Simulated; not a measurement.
# Ga4Ca4N4, PBE: a self-consistent calculation at fixed positions

Program: an electronic-structure code (development build), plane waves with its own PAW datasets. The cell is strained, with displaced atoms. It was generated, and needn't be a real material.

## Input

Lengths are in Å, energies in eV and positions fractional. Keys for the starting density, mixing and convergence are left out.

```yaml
crystal:
  lattice:
    - [7.060503, -0.062328, 0.134855]
    - [-0.031164, 3.506242, 0.078706]
    - [3.673001, 0.135463, 7.604576]
  atoms:
    - { symbol: Ga, position: [0.43212, 0.48114, 0.108034] }
    - { symbol: Ga, position: [0.93667, 0.53187, 0.09847] }
    - { symbol: Ga, position: [0.301667, 0.929383, 0.91529] }
    - { symbol: Ga, position: [0.797913, 0.058845, 0.93378] }
    - { symbol: Ca, position: [0.197158, 0.541153, 0.654046] }
    - { symbol: Ca, position: [0.70134, 0.518084, 0.657171] }
    - { symbol: Ca, position: [0.057915, 0.970259, 0.376657] }
    - { symbol: Ca, position: [0.597368, 0.992238, 0.314682] }
    - { symbol: "N", position: [0.343866, 0.490057, 0.310345] }
    - { symbol: "N", position: [0.8173, 0.53409, 0.316965] }
    - { symbol: "N", position: [0.400615, 0.995269, 0.680034] }
    - { symbol: "N", position: [0.945767, 0.036953, 0.695518] }
kpoints:
  mp_grid: { grid: [3, 5, 3], shift: [0.5, 0.0, 0.0] }
magnetization:
  spin_polarized: false
scf:
  occupations: { method: fermi_dirac }
  lower_state_search: "off"
hamiltonian:
  pseudopotentials: { kind: paw }
  xc: pbe
basis:
  ecutwfc: 420
```

## Result

- Free energy: -23940.0381 eV per cell, -1995.0032 eV per atom (its zero depends on the PAW datasets)
- Energy extrapolated to zero smearing: -23940.0081 eV per cell
- Valence electrons: 112
- k-points at the start of the run: 23
- Spin: not polarised

Electrons near each atom are the smooth valence density's integral over a sphere (radii in Å: Ga 1.40, Ca 1.40, N 1.02). The spheres may overlap, only waves up to 11 Å⁻¹ are summed, and the values aren't ionic charges.

| Atom | Electrons |
|---|---|
| Ga 1 | 13.29 |
| Ga 2 | 12.98 |
| Ga 3 | 12.49 |
| Ga 4 | 12.50 |
| Ca 5 | 8.76 |
| Ca 6 | 8.54 |
| Ca 7 | 8.61 |
| Ca 8 | 8.72 |
| N 9 | 5.17 |
| N 10 | 5.05 |
| N 11 | 4.87 |
| N 12 | 4.89 |

Long-wave Fourier components of the smooth valence density, as its integral over the cell times exp(-iG·r), in electrons:

| h k l | d, Å | Re | Im |
|---|---|---|---|
| 0 0 1 | 7.527 | 13.6 | -3.16 |
| 1 0 1 | 6.486 | 2.01 | 3.65 |
| 1 0 0 | 6.296 | 0.95 | 0.87 |
| 1 0 2 | 4.166 | 4.25 | 1.21 |
| 1 0 -1 | 4.017 | -5.52 | -0.90 |
| 0 0 2 | 3.764 | -3.62 | -3.93 |
| 2 0 1 | 3.528 | -0.35 | 5.12 |
| 0 1 0 | 3.503 | -1.24 | 5.10 |
| 2 0 2 | 3.243 | 2.20 | -7.14 |
| 0 1 1 | 3.232 | 0.79 | 12.1 |
| 2 0 0 | 3.148 | -5.36 | 19.9 |
| 0 1 -1 | 3.123 | 0.49 | -14.1 |
| 1 -1 0 | 3.109 | -4.95 | -0.46 |
| 1 1 1 | 3.085 | 10.4 | 6.49 |

This state isn't known to be the ground state.
